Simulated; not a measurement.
# Ge2Li2Al2Sc3As3, r2SCAN: a self-consistent calculation at fixed positions

Program: an electronic-structure code (development build), plane waves with its own PAW datasets. The cell is a stack of two films. It was generated, and needn't be a real material.

## Input

Lengths are in Å, energies in eV and positions fractional. Keys for the starting density, mixing and convergence are left out.

```yaml
crystal:
  lattice:
    - [4.053596, -0.091723, -0.062879]
    - [-1.947364, -3.517838, -0.036244]
    - [-0.257237, 0.319727, 16.915924]
  atoms:
    - { symbol: Ge, position: [0.588466, 0.104207, 0.20118] }
    - { symbol: Ge, position: [0.22482, 0.412389, 0.424933] }
    - { symbol: Li, position: [0.602378, 0.123641, 0.027567] }
    - { symbol: Li, position: [0.229771, 0.419017, 0.253951] }
    - { symbol: Al, position: [0.921681, 0.759891, 0.141683] }
    - { symbol: Al, position: [0.555726, 0.094615, 0.369328] }
    - { symbol: Sc, position: [0.485552, 0.038874, 0.509795] }
    - { symbol: Sc, position: [0.835392, 0.725282, 0.685673] }
    - { symbol: Sc, position: [0.147226, 0.385159, 0.865214] }
    - { symbol: As, position: [0.176139, 0.380697, 0.6] }
    - { symbol: As, position: [0.501355, 0.078574, 0.768481] }
    - { symbol: As, position: [0.801287, 0.717893, 0.952046] }
kpoints:
  mp_grid: { grid: [5, 5, 1], shift: [0.5, 0.0, 0.0] }
magnetization:
  spin_polarized: false
scf:
  occupations: { method: fermi_dirac, width: 0.016 }
  lower_state_search: "off"
hamiltonian:
  pseudopotentials: { kind: paw }
  xc: r2scan
basis:
  ecutwfc: 500
```

## Result

- Free energy: -31120.6537 eV per cell, -2593.3878 eV per atom (its zero depends on the PAW datasets)
- Energy extrapolated to zero smearing: -31120.6514 eV per cell
- Valence electrons: 118
- k-points at the start of the run: 13
- Spin: not polarised

Electrons near each atom are the smooth valence density's integral over a sphere (radii in Å: Ge 1.40, Li 1.40, Al 1.40, Sc 1.40, As 1.40). The spheres may overlap, only waves up to 11 Å⁻¹ are summed, and the values aren't ionic charges.

| Atom | Electrons |
|---|---|
| Ge 1 | 13.14 |
| Ge 2 | 13.24 |
| Li 3 | 2.71 |
| Li 4 | 2.89 |
| Al 5 | 1.97 |
| Al 6 | 2.20 |
| Sc 7 | 9.72 |
| Sc 8 | 9.48 |
| Sc 9 | 9.38 |
| As 10 | 14.27 |
| As 11 | 14.25 |
| As 12 | 14.14 |

Long-wave Fourier components of the smooth valence density, as its integral over the cell times exp(-iG·r), in electrons:

| h k l | d, Å | Re | Im |
|---|---|---|---|
| 0 0 1 | 16.901 | -9.41 | 19.2 |
| 0 0 2 | 8.451 | 0.18 | 1.66 |
| 0 0 3 | 5.634 | -9.79 | 8.71 |
| 0 0 4 | 4.225 | 6.92 | 23.5 |
| 1 0 0 | 3.588 | -10.8 | -4.55 |
| 0 1 0 | 3.559 | -0.22 | -15.5 |
| 1 0 -1 | 3.542 | 1.21 | 18.2 |
| 0 1 -1 | 3.509 | 13.1 | 17.5 |
| 1 0 1 | 3.478 | 2.27 | 31.7 |
| 0 1 1 | 3.457 | 1.26 | 11.0 |
| 1 -1 0 | 3.455 | -5.88 | 9.53 |
| 1 -1 -1 | 3.390 | -1.79 | -22.8 |
| 0 0 5 | 3.380 | 20.9 | 3.21 |
| 1 -1 1 | 3.380 | 6.51 | -7.39 |

This state isn't known to be the ground state.
